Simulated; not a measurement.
# Yb2Cl2O4H4, PBE: a self-consistent calculation at fixed positions

Program: an electronic-structure code (development build), plane waves with its own PAW datasets. The cell is disordered. It was generated, and needn't be a real material.

## Input

Lengths are in Å, energies in eV and positions fractional. Keys for the starting density, mixing and convergence are left out.

```yaml
crystal:
  lattice:
    - [5.393221, 0.689552, 0.325856]
    - [0.023016, 6.103401, 0.147205]
    - [-0.150422, -0.028597, 4.486815]
  atoms:
    - { symbol: Yb, position: [0.956717, 0.456505, 0.814468] }
    - { symbol: Yb, position: [0.257324, 0.051228, 0.312126] }
    - { symbol: Cl, position: [0.277432, 0.563404, 0.302527] }
    - { symbol: Cl, position: [0.487182, 0.267186, 0.800049] }
    - { symbol: O, position: [0.651877, 0.413803, 0.299011] }
    - { symbol: O, position: [0.775577, 0.755435, 0.23433] }
    - { symbol: H, position: [0.435283, 0.969146, 0.808622] }
    - { symbol: H, position: [0.819533, 0.067491, 0.946048] }
    - { symbol: O, position: [0.23657, 0.792628, 0.8095] }
    - { symbol: O, position: [0.774901, 0.125516, 0.497268] }
    - { symbol: H, position: [0.532993, 0.77587, 0.950029] }
    - { symbol: H, position: [0.983725, 0.966409, 0.735122] }
kpoints:
  mp_grid: { grid: [4, 3, 4], shift: [0.5, 0.5, 0.0] }
magnetization:
  spin_polarized: false
scf:
  occupations: { method: fermi_dirac }
  lower_state_search: "off"
hamiltonian:
  pseudopotentials: { kind: paw }
  xc: pbe
basis:
  ecutwfc: 420
```

## Result

- Free energy: -32072.6948 eV per cell, -2672.7246 eV per atom (its zero depends on the PAW datasets)
- Energy extrapolated to zero smearing: -32072.5074 eV per cell
- Valence electrons: 90
- k-points at the start of the run: 24
- Spin: not polarised

Electrons near each atom are the smooth valence density's integral over a sphere (radii in Å: Yb 1.40, Cl 1.28, O 0.95, H 0.66). The spheres may overlap, only waves up to 11 Å⁻¹ are summed, and the values aren't ionic charges.

| Atom | Electrons |
|---|---|
| Yb 1 | 21.83 |
| Yb 2 | 21.86 |
| Cl 3 | 6.20 |
| Cl 4 | 6.27 |
| O 5 | 5.33 |
| O 6 | 5.29 |
| H 7 | 0.51 |
| H 8 | 0.50 |
| O 9 | 5.44 |
| O 10 | 5.37 |
| H 11 | 0.46 |
| H 12 | 0.49 |

Long-wave Fourier components of the smooth valence density, as its integral over the cell times exp(-iG·r), in electrons:

| h k l | d, Å | Re | Im |
|---|---|---|---|
| 0 1 0 | 6.051 | -2.91 | -11.0 |
| 1 0 0 | 5.398 | 11.1 | -10.5 |
| 0 0 1 | 4.487 | -2.51 | -3.66 |
| 1 1 0 | 4.320 | -11.2 | -18.1 |
| 1 -1 0 | 3.789 | -15.8 | -19.7 |
| 0 1 1 | 3.630 | -10.4 | -16.9 |
| 0 1 -1 | 3.580 | -15.5 | 27.1 |
| 1 0 1 | 3.492 | -5.56 | 18.6 |
| 1 0 -1 | 3.411 | 16.9 | -12.0 |
| 1 1 1 | 3.159 | -14.6 | -4.36 |
| 1 1 -1 | 3.068 | -0.77 | 4.66 |
| 0 2 0 | 3.026 | 21.1 | -0.83 |
| 1 -1 1 | 2.906 | -18.0 | -23.8 |
| 1 -1 -1 | 2.884 | 5.22 | 27.6 |

This state isn't known to be the ground state.
